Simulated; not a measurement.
# Sb4Au4Eu4, PBE: a self-consistent calculation at fixed positions

Program: an electronic-structure code (development build), plane waves with its own PAW datasets. The cell matches entry 7209387 of the Crystallography Open Database, at 0.985 times its volume per atom.

## Input

Lengths are in Å, energies in eV and positions fractional. Keys for the starting density, mixing and convergence are left out.

```yaml
crystal:
  lattice:
    - [4.64485451, 0.0, 8.4421151]
    - [-2.32242726, 4.02255941, 0.0]
    - [4.64485451, 0.0, -8.4421151]
  atoms:
    - { symbol: Sb, position: [0.29165, 0.6667, 0.04165] }
    - { symbol: Sb, position: [0.79165, 0.6667, 0.54165] }
    - { symbol: Sb, position: [0.2083, 0.3333, 0.4583] }
    - { symbol: Sb, position: [0.7083, 0.3333, 0.9583] }
    - { symbol: Au, position: [0.04165, 0.6667, 0.29165] }
    - { symbol: Au, position: [0.54165, 0.6667, 0.79165] }
    - { symbol: Au, position: [0.4583, 0.3333, 0.2083] }
    - { symbol: Au, position: [0.9583, 0.3333, 0.7083] }
    - { symbol: Eu, position: [0.0, 0.0, 0.0] }
    - { symbol: Eu, position: [0.5, 0.0, 0.5] }
    - { symbol: Eu, position: [0.25, 0.0, 0.75] }
    - { symbol: Eu, position: [0.75, 0.0, 0.25] }
kpoints:
  mp_grid: { grid: [3, 5, 3], shift: [0.5, 0.5, 0.5] }
magnetization:
  spin_polarized: true
scf:
  occupations: { method: fermi_dirac, width: 0.0546 }
hamiltonian:
  pseudopotentials: { kind: paw }
  xc: pbe
basis:
  ecutwfc: 420
```

## Result

- Free energy: -113611.6260 eV per cell, -9467.6355 eV per atom (its zero depends on the PAW datasets)
- Energy extrapolated to zero smearing: -113611.5932 eV per cell
- Valence electrons: 204
- k-points at the start of the run: 16
- Spin: collinear

Electrons near each atom are the smooth valence density's integral over a sphere (radii in Å: Sb 1.40, Au 1.40, Eu 1.40). The spheres may overlap, only waves up to 11 Å⁻¹ are summed, and the values aren't ionic charges. The spin moments are the program's own, from other spheres that don't overlap.

| Atom | Electrons | Spin moment, μB |
|---|---|---|
| Sb 1 | 13.28 | -0.03 |
| Sb 2 | 13.28 | -0.03 |
| Sb 3 | 13.28 | -0.03 |
| Sb 4 | 13.28 | -0.03 |
| Au 5 | 17.95 | -0.01 |
| Au 6 | 17.95 | -0.01 |
| Au 7 | 17.95 | -0.01 |
| Au 8 | 17.95 | -0.01 |
| Eu 9 | 14.76 | 6.84 |
| Eu 10 | 14.76 | 6.84 |
| Eu 11 | 14.76 | 6.84 |
| Eu 12 | 14.76 | 6.84 |

Long-wave Fourier components of the smooth valence density, as its integral over the cell times exp(-iG·r), in electrons:

| h k l | d, Å | Re | Im |
|---|---|---|---|
| 2 0 -2 | 4.221 | -54.2 | 0.00 |
| 1 -1 1 | 4.023 | -2.74 | -0.02 |
| 1 0 1 | 4.023 | -2.75 | -0.02 |
| 0 1 0 | 4.023 | -2.71 | 0.00 |
| 0 1 -2 | 3.631 | 11.3 | 0.00 |
| 2 -1 0 | 3.631 | -11.3 | 0.00 |
| 0 0 2 | 3.631 | -11.3 | 0.00 |
| 2 0 0 | 3.631 | 11.3 | 0.00 |
| 1 -1 -1 | 3.631 | 11.3 | 0.00 |
| 1 1 -1 | 3.631 | -11.3 | 0.00 |
| 1 1 -3 | 2.912 | 77.9 | -0.01 |
| 3 -1 -1 | 2.912 | 77.9 | 0.01 |
| 1 0 -3 | 2.912 | 77.9 | -0.01 |
| 3 0 -1 | 2.912 | 77.9 | 0.01 |

This state isn't known to be the ground state.
